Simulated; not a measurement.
# Ir2As2Co7, r2SCAN: a self-consistent calculation at fixed positions

Program: an electronic-structure code (development build), plane waves with its own PAW datasets. The cell is disordered. It was generated, and needn't be a real material.

## Input

Lengths are in Å, energies in eV and positions fractional. Keys for the starting density, mixing and convergence are left out.

```yaml
crystal:
  lattice:
    - [5.646568, -0.344376, -0.788131]
    - [0.067003, 5.099481, 0.594111]
    - [0.821622, -0.69037, 5.426164]
  atoms:
    - { symbol: Ir, position: [0.643494, 0.140022, 0.242412] }
    - { symbol: Ir, position: [0.268577, 0.307934, 0.030554] }
    - { symbol: As, position: [0.647494, 0.724751, 0.486087] }
    - { symbol: As, position: [0.894716, 0.392509, 0.787393] }
    - { symbol: Co, position: [0.58146, 0.050575, 0.793663] }
    - { symbol: Co, position: [0.996181, 0.943536, 0.793304] }
    - { symbol: Co, position: [0.711854, 0.694808, 0.054963] }
    - { symbol: Co, position: [0.178553, 0.846074, 0.185421] }
    - { symbol: Co, position: [0.278222, 0.164078, 0.509961] }
    - { symbol: Co, position: [0.267484, 0.612925, 0.66908] }
    - { symbol: Co, position: [0.984896, 0.451903, 0.362431] }
kpoints:
  mp_grid: { grid: [3, 4, 3], shift: [0.0, 0.0, 0.5] }
magnetization:
  spin_polarized: false
scf:
  occupations: { method: fermi_dirac }
  lower_state_search: "off"
hamiltonian:
  pseudopotentials: { kind: paw }
  xc: r2scan
basis:
  ecutwfc: 500
```

## Result

- Free energy: -69539.0671 eV per cell, -6321.7334 eV per atom (its zero depends on the PAW datasets)
- Energy extrapolated to zero smearing: -69538.6890 eV per cell
- Valence electrons: 183
- k-points at the start of the run: 19
- Spin: not polarised

Electrons near each atom are the smooth valence density's integral over a sphere (radii in Å: Ir 1.40, As 1.40, Co 1.39). The spheres may overlap, only waves up to 11 Å⁻¹ are summed, and the values aren't ionic charges.

| Atom | Electrons |
|---|---|
| Ir 1 | 15.91 |
| Ir 2 | 15.93 |
| As 3 | 14.21 |
| As 4 | 14.32 |
| Co 5 | 16.79 |
| Co 6 | 16.69 |
| Co 7 | 16.67 |
| Co 8 | 16.39 |
| Co 9 | 16.65 |
| Co 10 | 16.72 |
| Co 11 | 16.82 |

Long-wave Fourier components of the smooth valence density, as its integral over the cell times exp(-iG·r), in electrons:

| h k l | d, Å | Re | Im |
|---|---|---|---|
| 1 0 0 | 5.699 | 7.81 | -4.57 |
| 0 0 1 | 5.530 | 0.85 | 7.47 |
| 0 1 0 | 5.124 | 5.83 | 0.43 |
| 1 0 1 | 4.006 | 2.48 | 13.1 |
| 1 -1 0 | 3.935 | -6.27 | -1.46 |
| 1 0 -1 | 3.933 | -0.13 | 8.17 |
| 0 1 -1 | 3.772 | 7.61 | -2.80 |
| 0 1 1 | 3.745 | 9.09 | 8.58 |
| 1 1 0 | 3.697 | -28.4 | 2.69 |
| 1 -1 1 | 3.235 | -5.49 | -4.36 |
| 1 -1 -1 | 3.179 | 24.4 | -9.48 |
| 1 1 1 | 3.083 | -0.52 | 19.4 |
| 1 1 -1 | 3.064 | 17.6 | 0.42 |
| 2 0 0 | 2.850 | -22.9 | -22.8 |

This state isn't known to be the ground state.
